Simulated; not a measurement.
# Si2O6Ba2Na2, PBE: a self-consistent calculation at fixed positions

Program: an electronic-structure code (development build), plane waves with its own PAW datasets. The cell is a known structure type with other elements put in, then strained and with its atoms displaced. It was generated, and needn't be a real material.

## Input

Lengths are in Å, energies in eV and positions fractional. Keys for the starting density, mixing and convergence are left out.

```yaml
crystal:
  lattice:
    - [5.079363, 2.95326, 0.135025]
    - [5.129422, -3.039327, 0.104498]
    - [0.872653, -0.042119, -6.025923]
  atoms:
    - { symbol: Si, position: [0.83302, 0.835146, 0.762621] }
    - { symbol: Si, position: [0.167522, 0.1719, 0.248767] }
    - { symbol: O, position: [0.700623, 0.699887, 0.684164] }
    - { symbol: O, position: [0.300867, 0.297081, 0.316761] }
    - { symbol: Ba, position: [0.158471, 0.164755, 0.757685] }
    - { symbol: Ba, position: [0.834473, 0.829209, 0.246706] }
    - { symbol: O, position: [0.682403, 0.120981, 0.789275] }
    - { symbol: O, position: [0.884554, 0.313689, 0.206439] }
    - { symbol: O, position: [0.31169, 0.895018, 0.216233] }
    - { symbol: O, position: [0.106623, 0.686005, 0.797437] }
    - { symbol: Na, position: [0.49847, 0.495901, 0.004881] }
    - { symbol: Na, position: [0.501634, 0.505768, 0.491421] }
kpoints:
  mp_grid: { grid: [4, 4, 3], shift: [0.5, 0.5, 0.5] }
magnetization:
  spin_polarized: false
scf:
  occupations: { method: fermi_dirac }
  lower_state_search: "off"
hamiltonian:
  pseudopotentials: { kind: paw }
  xc: pbe
basis:
  ecutwfc: 420
```

## Result

- Free energy: -19555.5973 eV per cell, -1629.6331 eV per atom (its zero depends on the PAW datasets)
- Energy extrapolated to zero smearing: -19555.5369 eV per cell
- Valence electrons: 82
- k-points at the start of the run: 24
- Spin: not polarised

Electrons near each atom are the smooth valence density's integral over a sphere (radii in Å: Si 1.40, O 0.95, Ba 1.40, Na 1.40). The spheres may overlap, only waves up to 11 Å⁻¹ are summed, and the values aren't ionic charges.

| Atom | Electrons |
|---|---|
| Si 1 | 8.64 |
| Si 2 | 8.97 |
| O 3 | 5.87 |
| O 4 | 5.94 |
| Ba 5 | 7.41 |
| Ba 6 | 7.42 |
| O 7 | 5.86 |
| O 8 | 5.89 |
| O 9 | 5.90 |
| O 10 | 5.94 |
| Na 11 | 8.33 |
| Na 12 | 8.28 |

Long-wave Fourier components of the smooth valence density, as its integral over the cell times exp(-iG·r), in electrons:

| h k l | d, Å | Re | Im |
|---|---|---|---|
| 0 0 1 | 6.045 | 1.95 | -0.76 |
| 0 1 0 | 5.193 | -5.90 | -0.30 |
| 1 0 0 | 5.124 | -5.59 | 0.35 |
| 1 1 0 | 5.068 | 4.41 | -0.36 |
| 1 1 1 | 4.136 | -3.08 | 0.76 |
| 0 1 1 | 4.085 | -3.70 | -0.12 |
| 1 0 1 | 4.011 | -3.48 | 0.86 |
| 1 0 -1 | 3.814 | 9.03 | -0.82 |
| 0 1 -1 | 3.807 | 7.88 | -0.88 |
| 1 1 -1 | 3.673 | 12.3 | 1.02 |
| 0 0 2 | 3.022 | -17.5 | 1.18 |
| 1 -1 0 | 2.996 | 15.1 | -0.81 |
| 1 2 0 | 2.962 | -16.0 | -0.99 |
| 2 1 0 | 2.924 | -15.7 | 0.27 |

This state isn't known to be the ground state.
